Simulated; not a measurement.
# Co10La2, PBE: a self-consistent calculation at fixed positions

Program: an electronic-structure code (development build), plane waves with its own PAW datasets. The cell is strained, with displaced atoms. It was generated, and needn't be a real material.

## Input

Lengths are in Å, energies in eV and positions fractional. Keys for the starting density, mixing and convergence are left out.

```yaml
crystal:
  lattice:
    - [2.554248, 4.237486, 0.010603]
    - [-2.631678, 4.282191, -0.020463]
    - [0.048281, -0.008847, 7.878495]
  atoms:
    - { symbol: Co, position: [0.333149, 0.343898, 0.985023] }
    - { symbol: Co, position: [0.335021, 0.335479, 0.513531] }
    - { symbol: Co, position: [0.671089, 0.714927, 0.964347] }
    - { symbol: Co, position: [0.665703, 0.687746, 0.497189] }
    - { symbol: La, position: [0.005409, 0.963285, 0.996044] }
    - { symbol: La, position: [0.984196, 0.98891, 0.480942] }
    - { symbol: Co, position: [0.490662, 0.504788, 0.265241] }
    - { symbol: Co, position: [0.490651, 0.500844, 0.749812] }
    - { symbol: Co, position: [0.518857, 0.988234, 0.251552] }
    - { symbol: Co, position: [0.494806, 0.027487, 0.739377] }
    - { symbol: Co, position: [0.029606, 0.509602, 0.250383] }
    - { symbol: Co, position: [0.073889, 0.464, 0.74296] }
kpoints:
  mp_grid: { grid: [4, 4, 3], shift: [0.5, 0.0, 0.0] }
magnetization:
  spin_polarized: false
scf:
  occupations: { method: fermi_dirac }
  lower_state_search: "off"
hamiltonian:
  pseudopotentials: { kind: paw }
  xc: pbe
basis:
  ecutwfc: 420
```

## Result

- Free energy: -63759.0169 eV per cell, -5313.2514 eV per atom (its zero depends on the PAW datasets)
- Energy extrapolated to zero smearing: -63758.5809 eV per cell
- Valence electrons: 192
- k-points at the start of the run: 24
- Spin: not polarised

Electrons near each atom are the smooth valence density's integral over a sphere (radii in Å: Co 1.39, La 1.40). The spheres may overlap, only waves up to 11 Å⁻¹ are summed, and the values aren't ionic charges.

| Atom | Electrons |
|---|---|
| Co 1 | 16.98 |
| Co 2 | 17.17 |
| Co 3 | 16.85 |
| Co 4 | 16.88 |
| La 5 | 8.43 |
| La 6 | 8.41 |
| Co 7 | 16.82 |
| Co 8 | 17.08 |
| Co 9 | 16.80 |
| Co 10 | 17.13 |
| Co 11 | 16.82 |
| Co 12 | 17.27 |

Long-wave Fourier components of the smooth valence density, as its integral over the cell times exp(-iG·r), in electrons:

| h k l | d, Å | Re | Im |
|---|---|---|---|
| 0 0 1 | 7.878 | -3.91 | 5.34 |
| 0 1 0 | 4.464 | -40.5 | 1.80 |
| 1 0 0 | 4.395 | -46.8 | -9.07 |
| 1 1 0 | 4.259 | -48.5 | 17.9 |
| 0 0 2 | 3.939 | -17.9 | 8.51 |
| 0 1 -1 | 3.903 | -4.59 | 4.40 |
| 0 1 1 | 3.865 | 9.72 | -0.43 |
| 1 0 1 | 3.853 | 8.18 | -5.11 |
| 1 0 -1 | 3.823 | -2.89 | 4.01 |
| 1 1 -1 | 3.750 | 0.88 | 5.90 |
| 1 1 1 | 3.744 | -2.81 | -1.38 |
| 0 1 -2 | 2.971 | 18.4 | 8.99 |
| 1 0 2 | 2.947 | 4.24 | 4.37 |
| 0 1 2 | 2.937 | 5.54 | 2.55 |

This state isn't known to be the ground state.
